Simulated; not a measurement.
# Ga6Nb2, PBE: a self-consistent calculation at fixed positions

Program: an electronic-structure code (development build), plane waves with its own PAW datasets. The cell is strained, with displaced atoms. It was generated, and needn't be a real material.

## Input

Lengths are in Å, energies in eV and positions fractional. Keys for the starting density, mixing and convergence are left out.

```yaml
crystal:
  lattice:
    - [-1.886508, 5.656817, 4.333317]
    - [3.773855, 0.000635, -0.000464]
    - [1.887778, 1.886493, -4.333923]
  atoms:
    - { symbol: Ga, position: [0.238929, 0.469381, 0.234211] }
    - { symbol: Ga, position: [0.744271, 0.504433, 0.745664] }
    - { symbol: Ga, position: [0.37578, 0.219916, 0.915493] }
    - { symbol: Ga, position: [0.862322, 0.225562, 0.370606] }
    - { symbol: Ga, position: [0.100644, 0.739574, 0.609136] }
    - { symbol: Ga, position: [0.604724, 0.736832, 0.141144] }
    - { symbol: Nb, position: [0.018233, 0.970743, 0.018445] }
    - { symbol: Nb, position: [0.496059, 0.055388, 0.487465] }
kpoints:
  mp_grid: { grid: [3, 5, 4], shift: [0.5, 0.5, 0.0] }
magnetization:
  spin_polarized: false
scf:
  occupations: { method: gaussian, width: 0.0713 }
  lower_state_search: "off"
hamiltonian:
  pseudopotentials: { kind: paw }
  xc: pbe
basis:
  ecutwfc: 420
```

## Result

- Free energy: -31803.9454 eV per cell, -3975.4932 eV per atom (its zero depends on the PAW datasets)
- Energy extrapolated to zero smearing: -31803.9446 eV per cell
- Valence electrons: 104
- k-points at the start of the run: 31
- Spin: not polarised

Electrons near each atom are the smooth valence density's integral over a sphere (radii in Å: Ga 1.40, Nb 1.40). The spheres may overlap, only waves up to 11 Å⁻¹ are summed, and the values aren't ionic charges.

| Atom | Electrons |
|---|---|
| Ga 1 | 12.53 |
| Ga 2 | 12.23 |
| Ga 3 | 12.34 |
| Ga 4 | 12.28 |
| Ga 5 | 12.25 |
| Ga 6 | 12.37 |
| Nb 7 | 11.56 |
| Nb 8 | 11.56 |

Long-wave Fourier components of the smooth valence density, as its integral over the cell times exp(-iG·r), in electrons:

| h k l | d, Å | Re | Im |
|---|---|---|---|
| 1 0 0 | 6.916 | -0.23 | -0.65 |
| 0 0 1 | 4.587 | 1.09 | -5.82 |
| 1 0 -1 | 4.333 | -2.13 | -6.94 |
| 1 -1 -1 | 3.460 | -5.67 | 2.61 |
| 0 1 0 | 3.460 | -2.28 | -2.68 |
| 1 0 1 | 3.459 | -8.00 | -3.19 |
| 2 0 0 | 3.458 | 0.12 | -2.89 |
| 0 1 1 | 3.313 | -2.72 | -0.72 |
| 1 -1 0 | 3.312 | 1.38 | -6.12 |
| 2 0 -1 | 3.150 | -0.29 | 1.24 |
| 1 1 0 | 2.914 | -1.73 | 2.74 |
| 2 -1 -1 | 2.914 | 2.56 | -5.29 |
| 1 1 1 | 2.668 | -5.16 | -3.63 |
| 2 -1 0 | 2.667 | -5.68 | -1.55 |

This state isn't known to be the ground state.
